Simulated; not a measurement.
# NiGa11N12, PBE +U: a self-consistent calculation at fixed positions

Program: an electronic-structure code (development build), plane waves with its own PAW datasets. The cell is a crystal's, with a point defect. It was generated, and needn't be a real material.

## Input

Lengths are in Å, energies in eV and positions fractional. Keys for the starting density, mixing and convergence are left out.

```yaml
crystal:
  lattice:
    - [0.0, 4.53754135, 4.53754135]
    - [4.53754135, 0.0, 4.53754135]
    - [6.80631203, 6.80631203, 0.0]
  atoms:
    - { symbol: Ni, position: [0.0, 0.0, 0.0], spin: 3.0 }
    - { symbol: Ga, position: [0.0, 0.0, 0.333333333] }
    - { symbol: Ga, position: [0.0, 0.0, 0.666666667] }
    - { symbol: Ga, position: [0.0, 0.5, 0.0] }
    - { symbol: Ga, position: [0.0, 0.5, 0.333333333] }
    - { symbol: Ga, position: [0.0, 0.5, 0.666666667] }
    - { symbol: Ga, position: [0.5, 0.0, 0.0] }
    - { symbol: Ga, position: [0.5, 0.0, 0.333333333] }
    - { symbol: Ga, position: [0.5, 0.0, 0.666666667] }
    - { symbol: Ga, position: [0.5, 0.5, 0.0] }
    - { symbol: Ga, position: [0.5, 0.5, 0.333333333] }
    - { symbol: Ga, position: [0.5, 0.5, 0.666666667] }
    - { symbol: "N", position: [0.128928047, 0.128928047, 0.085952031] }
    - { symbol: "N", position: [0.125, 0.125, 0.416666667] }
    - { symbol: "N", position: [0.128928047, 0.128928047, 0.742143907] }
    - { symbol: "N", position: [0.128928047, 0.61321586, 0.085952031] }
    - { symbol: "N", position: [0.125, 0.625, 0.416666667] }
    - { symbol: "N", position: [0.125, 0.625, 0.75] }
    - { symbol: "N", position: [0.61321586, 0.128928047, 0.085952031] }
    - { symbol: "N", position: [0.625, 0.125, 0.416666667] }
    - { symbol: "N", position: [0.625, 0.125, 0.75] }
    - { symbol: "N", position: [0.625, 0.625, 0.083333333] }
    - { symbol: "N", position: [0.625, 0.625, 0.416666667] }
    - { symbol: "N", position: [0.625, 0.625, 0.75] }
kpoints:
  mp_grid: { grid: [4, 4, 3], shift: [0.5, 0.5, 0.5] }
magnetization:
  spin_polarized: true
scf:
  occupations: { method: gaussian, width: 0.0848 }
hamiltonian:
  pseudopotentials: { kind: paw }
  xc: pbe
  hubbard:
    projectors: all-electron-ortho-atomic
    sites: [{ species: Ni, l: d, u_eff: 2.9 }]
basis:
  ecutwfc: 420
```

## Result

- Free energy: -52067.1842 eV per cell, -2169.4660 eV per atom (its zero depends on the PAW datasets)
- Energy extrapolated to zero smearing: -52067.1842 eV per cell
- Valence electrons: 221
- k-points at the start of the run: 16
- Spin: collinear

Electrons near each atom are the smooth valence density's integral over a sphere (radii in Å: Ni 1.38, Ga 1.40, N 1.02). The spheres may overlap, only waves up to 11 Å⁻¹ are summed, and the values aren't ionic charges. The spin moments are the program's own, from other spheres that don't overlap.

| Atom | Electrons | Spin moment, μB |
|---|---|---|
| Ni 1 | 17.71 | 1.64 |
| Ga 2 | 12.88 | 0.00 |
| Ga 3 | 12.88 | 0.00 |
| Ga 4 | 12.90 | 0.01 |
| Ga 5 | 12.88 | 0.00 |
| Ga 6 | 12.88 | 0.00 |
| Ga 7 | 12.90 | 0.01 |
| Ga 8 | 12.88 | 0.00 |
| Ga 9 | 12.88 | 0.00 |
| Ga 10 | 12.90 | 0.01 |
| Ga 11 | 12.85 | 0.00 |
| Ga 12 | 12.85 | 0.00 |
| N 13 | 4.93 | 0.21 |
| N 14 | 4.97 | 0.05 |
| N 15 | 4.93 | 0.18 |
| N 16 | 4.93 | 0.21 |
| N 17 | 4.97 | 0.01 |
| N 18 | 4.97 | 0.00 |
| N 19 | 4.93 | 0.21 |
| N 20 | 4.97 | 0.01 |
| N 21 | 4.97 | 0.00 |
| N 22 | 4.97 | 0.00 |
| N 23 | 4.97 | 0.00 |
| N 24 | 4.97 | 0.00 |

Eigenvalues of the Hubbard occupation matrices (spin up; spin down):

- Ni 1 3d: 0.99 0.99 0.99 1.00 1.00; 0.44 0.44 0.45 0.99 0.99

Long-wave Fourier components of the smooth valence density, as its integral over the cell times exp(-iG·r), in electrons:

| h k l | d, Å | Re | Im |
|---|---|---|---|
| 0 0 1 | 7.859 | 4.61 | -0.21 |
| 1 1 1 | 5.557 | 4.38 | 0.30 |
| 0 1 1 | 5.239 | 4.20 | -0.08 |
| 1 0 1 | 5.239 | 4.20 | -0.08 |
| 0 1 0 | 5.239 | 4.41 | -0.46 |
| 1 0 0 | 5.239 | 4.41 | -0.46 |
| 1 1 2 | 4.537 | 4.37 | 0.42 |
| 1 1 0 | 4.537 | 3.97 | 0.00 |
| 0 0 2 | 3.930 | 4.39 | -0.57 |
| 0 1 2 | 3.812 | 3.90 | -0.04 |
| 1 0 2 | 3.812 | 3.90 | -0.04 |
| 1 0 -1 | 3.812 | 4.41 | -0.19 |
| 0 1 -1 | 3.812 | 4.41 | -0.19 |
| 1 1 3 | 3.208 | 4.55 | 0.00 |

This state isn't known to be the ground state.
